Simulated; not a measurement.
# Ta2In2Li2, a composed functional: a self-consistent calculation at fixed positions

Program: an electronic-structure code (development build), plane waves with its own PAW datasets. The cell is a known structure type with other elements put in, at an estimated volume. It was generated, and needn't be a real material.

## Input

Lengths are in Å, energies in eV and positions fractional. Keys for the starting density, mixing and convergence are left out.

```yaml
crystal:
  lattice:
    - [4.531144, 0.0, 0.0]
    - [0.0, 4.531144, 0.0]
    - [0.0, 0.0, 6.530855]
  atoms:
    - { symbol: Ta, position: [0.0, 0.0, 0.0] }
    - { symbol: Ta, position: [0.5, 0.5, 0.0] }
    - { symbol: In, position: [0.0, 0.5, 0.7638] }
    - { symbol: In, position: [0.5, 0.0, 0.2362] }
    - { symbol: Li, position: [0.0, 0.0, 0.5] }
    - { symbol: Li, position: [0.5, 0.5, 0.5] }
kpoints:
  mp_grid: { grid: [2, 2, 2], shift: [0, 0, 0] }
magnetization:
  spin_polarized: false
scf:
  occupations: { method: fermi_dirac }
hamiltonian:
  pseudopotentials: { kind: paw }
  xc: { exchange: pbe, correlation: pbe, exx: { coeff: 0.263 } }
basis:
  ecutwfc: 420
```

## Result

The hybrid ran on the mesh above. Its free energy and density were then corrected to a 4×4×3 mesh, by adding the change that a PBE run showed between the two meshes.

- Free energy: -31468.5506 eV per cell, -5244.7584 eV per atom (its zero depends on the PAW datasets)
- Valence electrons: 58
- k-points at the start of the run: 6
- Spin: not polarised

Electrons near each atom are the smooth valence density's integral over a sphere (radii in Å: Ta 1.40, In 1.40, Li 1.40). The spheres may overlap, only waves up to 11 Å⁻¹ are summed, and the values aren't ionic charges.

| Atom | Electrons |
|---|---|
| Ta 1 | 10.94 |
| Ta 2 | 10.94 |
| In 3 | 11.85 |
| In 4 | 11.85 |
| Li 5 | 2.63 |
| Li 6 | 2.63 |

Long-wave Fourier components of the smooth valence density, as its integral over the cell times exp(-iG·r), in electrons:

| h k l | d, Å | Re | Im |
|---|---|---|---|
| 0 0 1 | 6.531 | 18.9 | 0.00 |
| 0 1 1 | 3.723 | 0.00 | -17.7 |
| 0 1 -1 | 3.723 | 0.00 | 17.7 |
| 1 0 1 | 3.723 | 0.00 | 17.7 |
| 1 0 -1 | 3.723 | 0.00 | -17.7 |
| 0 0 2 | 3.265 | 1.80 | 0.00 |
| 1 1 0 | 3.204 | 1.53 | 0.00 |
| 1 -1 0 | 3.204 | 1.53 | 0.00 |
| 1 1 1 | 2.877 | 7.20 | 0.00 |
| 1 1 -1 | 2.877 | 7.20 | 0.00 |
| 1 -1 1 | 2.877 | 7.20 | 0.00 |
| 1 -1 -1 | 2.877 | 7.20 | 0.00 |
| 0 1 2 | 2.649 | 0.00 | -2.46 |
| 0 1 -2 | 2.649 | 0.00 | 2.46 |

This state isn't known to be the ground state.
